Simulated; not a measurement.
# Zn2Mn4O8, r2SCAN +U: a self-consistent calculation at fixed positions

Program: an electronic-structure code (development build), plane waves with its own PAW datasets. The cell is a known structure type with other elements put in, at an estimated volume. It was generated, and needn't be a real material.

## Input

Lengths are in Å, energies in eV and positions fractional. Keys for the starting density, mixing and convergence are left out.

```yaml
crystal:
  lattice:
    - [0.0, 4.04595141, 4.04595141]
    - [4.04595141, 0.0, 4.04595141]
    - [4.04595141, 4.04595141, 0.0]
  atoms:
    - { symbol: Zn, position: [0.125, 0.125, 0.125] }
    - { symbol: Zn, position: [0.875, 0.875, 0.875] }
    - { symbol: Mn, position: [0.5, 0.5, 0.5] }
    - { symbol: Mn, position: [0.0, 0.5, 0.5] }
    - { symbol: Mn, position: [0.5, 0.5, 0.0] }
    - { symbol: Mn, position: [0.5, 0.0, 0.5] }
    - { symbol: O, position: [0.2638, 0.2638, 0.2638] }
    - { symbol: O, position: [0.2914, 0.7362, 0.7362] }
    - { symbol: O, position: [0.2638, 0.2638, 0.7086] }
    - { symbol: O, position: [0.7362, 0.2914, 0.7362] }
    - { symbol: O, position: [0.7086, 0.2638, 0.2638] }
    - { symbol: O, position: [0.7362, 0.7362, 0.7362] }
    - { symbol: O, position: [0.2638, 0.7086, 0.2638] }
    - { symbol: O, position: [0.7362, 0.7362, 0.2914] }
kpoints:
  mp_grid: { grid: [4, 4, 4], shift: [0.0, 0.0, 0.0] }
magnetization:
  spin_polarized: false
scf:
  occupations: { method: gaussian, width: 0.1782 }
  lower_state_search: "off"
hamiltonian:
  pseudopotentials: { kind: paw }
  xc: r2scan
  hubbard:
    projectors: atomic
    sites: [{ species: Mn, l: d, u: 3.51, j: 0.62 }]
basis:
  ecutwfc: 500
```

## Result

- Free energy: -26804.0555 eV per cell, -1914.5754 eV per atom (its zero depends on the PAW datasets)
- Energy extrapolated to zero smearing: -26803.9308 eV per cell
- Valence electrons: 132
- k-points at the start of the run: 8
- Spin: not polarised

Electrons near each atom are the smooth valence density's integral over a sphere (radii in Å: Zn 1.40, Mn 1.40, O 0.95). The spheres may overlap, only waves up to 11 Å⁻¹ are summed, and the values aren't ionic charges.

| Atom | Electrons |
|---|---|
| Zn 1 | 11.94 |
| Zn 2 | 11.94 |
| Mn 3 | 15.87 |
| Mn 4 | 15.87 |
| Mn 5 | 15.87 |
| Mn 6 | 15.87 |
| O 7 | 5.83 |
| O 8 | 5.83 |
| O 9 | 5.83 |
| O 10 | 5.83 |
| O 11 | 5.83 |
| O 12 | 5.83 |
| O 13 | 5.83 |
| O 14 | 5.83 |

Eigenvalues of the Hubbard occupation matrices (for one spin):

- Mn 3 3d: 0.38 0.38 0.65 0.65 0.98
- Mn 4 3d: 0.38 0.38 0.65 0.65 0.98
- Mn 5 3d: 0.38 0.38 0.65 0.65 0.98
- Mn 6 3d: 0.38 0.38 0.65 0.65 0.98

Long-wave Fourier components of the smooth valence density, as the integral over the cell of the density times exp(-iG·r), in electrons:

| h k l | d, Å | Re | Im |
|---|---|---|---|
| 0 0 1 | 4.672 | -16.4 | 0.00 |
| 0 1 0 | 4.672 | -16.4 | 0.00 |
| 1 0 0 | 4.672 | -16.4 | 0.00 |
| 1 1 1 | 4.672 | 16.4 | 0.00 |
| 0 1 -1 | 2.861 | 17.4 | 0.00 |
| 1 0 -1 | 2.861 | 17.4 | 0.00 |
| 1 1 2 | 2.861 | -17.4 | 0.00 |
| 1 2 1 | 2.861 | -17.4 | 0.00 |
| 1 -1 0 | 2.861 | 17.4 | 0.00 |
| 2 1 1 | 2.861 | -17.4 | 0.00 |
| 0 1 2 | 2.440 | -27.1 | 0.00 |
| 0 2 1 | 2.440 | -27.1 | 0.00 |
| 1 0 2 | 2.440 | -27.1 | 0.00 |
| 1 1 -1 | 2.440 | 27.1 | 0.00 |

A later search on this cell and these settings reached a state 69 meV per atom lower, so the state above isn't the ground state. Spin polarisation was switched off, and a magnetic state may lie much lower.
